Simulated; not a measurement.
# Fe2O4, PBE +U: a self-consistent calculation at fixed positions

Program: an electronic-structure code (development build), plane waves with its own PAW datasets. The cell is a known structure type with other elements put in, at an estimated volume. It was generated, and needn't be a real material.

## Input

Lengths are in Å, energies in eV and positions fractional. Keys for the starting density, mixing and convergence are left out.

```yaml
crystal:
  lattice:
    - [4.45488212, 0.0, 0.0]
    - [0.0, 4.45488212, 0.0]
    - [0.0, 0.0, 2.92842423]
  atoms:
    - { symbol: Fe, position: [0.0, 0.0, 0.0], spin: 4.0 }
    - { symbol: Fe, position: [0.5, 0.5, 0.5], spin: 4.0 }
    - { symbol: O, position: [0.304, 0.304, 0.0] }
    - { symbol: O, position: [0.696, 0.696, 0.0] }
    - { symbol: O, position: [0.804, 0.196, 0.5] }
    - { symbol: O, position: [0.196, 0.804, 0.5] }
kpoints:
  mp_grid: { grid: [4, 4, 6], shift: [0.0, 0.0, 0.0] }
magnetization:
  spin_polarized: true
scf:
  occupations: { method: fermi_dirac, width: 0.0167 }
hamiltonian:
  pseudopotentials: { kind: paw }
  xc: pbe
  hubbard:
    projectors: all-electron-ortho-atomic
    sites: [{ species: Fe, l: d, u_eff: 4.54 }]
basis:
  ecutwfc: 420
```

## Result

- Free energy: -11221.8500 eV per cell, -1870.3083 eV per atom (its zero depends on the PAW datasets)
- Energy extrapolated to zero smearing: -11221.8494 eV per cell
- Valence electrons: 56
- k-points at the start of the run: 24
- Spin: collinear
- Total spin moment of the cell: about 8.0 μB

Electrons near each atom are the smooth valence density's integral over a sphere (radii in Å: Fe 1.40, O 0.95). The spheres may overlap, only waves up to 11 Å⁻¹ are summed, and the values aren't ionic charges. The spin moments are the program's own, from other spheres that don't overlap.

| Atom | Electrons | Spin moment, μB |
|---|---|---|
| Fe 1 | 16.54 | 3.49 |
| Fe 2 | 16.54 | 3.49 |
| O 3 | 5.70 | 0.06 |
| O 4 | 5.70 | 0.06 |
| O 5 | 5.70 | 0.06 |
| O 6 | 5.70 | 0.06 |

Long-wave Fourier components of the smooth valence density, as its integral over the cell times exp(-iG·r), in electrons:

| h k l | d, Å | Re | Im |
|---|---|---|---|
| 1 1 0 | 3.150 | 24.7 | 0.00 |
| 1 -1 0 | 3.150 | 24.7 | 0.00 |
| 0 1 1 | 2.447 | 14.5 | 0.00 |
| 0 1 -1 | 2.447 | 14.5 | 0.00 |
| 1 0 1 | 2.447 | 14.5 | 0.00 |
| 1 0 -1 | 2.447 | 14.5 | 0.00 |
| 0 2 0 | 2.227 | 7.61 | 0.00 |
| 2 0 0 | 2.227 | 7.61 | 0.00 |
| 1 1 1 | 2.145 | -11.8 | 0.00 |
| 1 1 -1 | 2.145 | -11.8 | 0.00 |
| 1 -1 1 | 2.145 | 11.8 | 0.00 |
| 1 -1 -1 | 2.145 | 11.8 | 0.00 |
| 1 2 0 | 1.992 | 7.12 | 0.00 |
| 1 -2 0 | 1.992 | -7.12 | 0.00 |

This state isn't known to be the ground state.
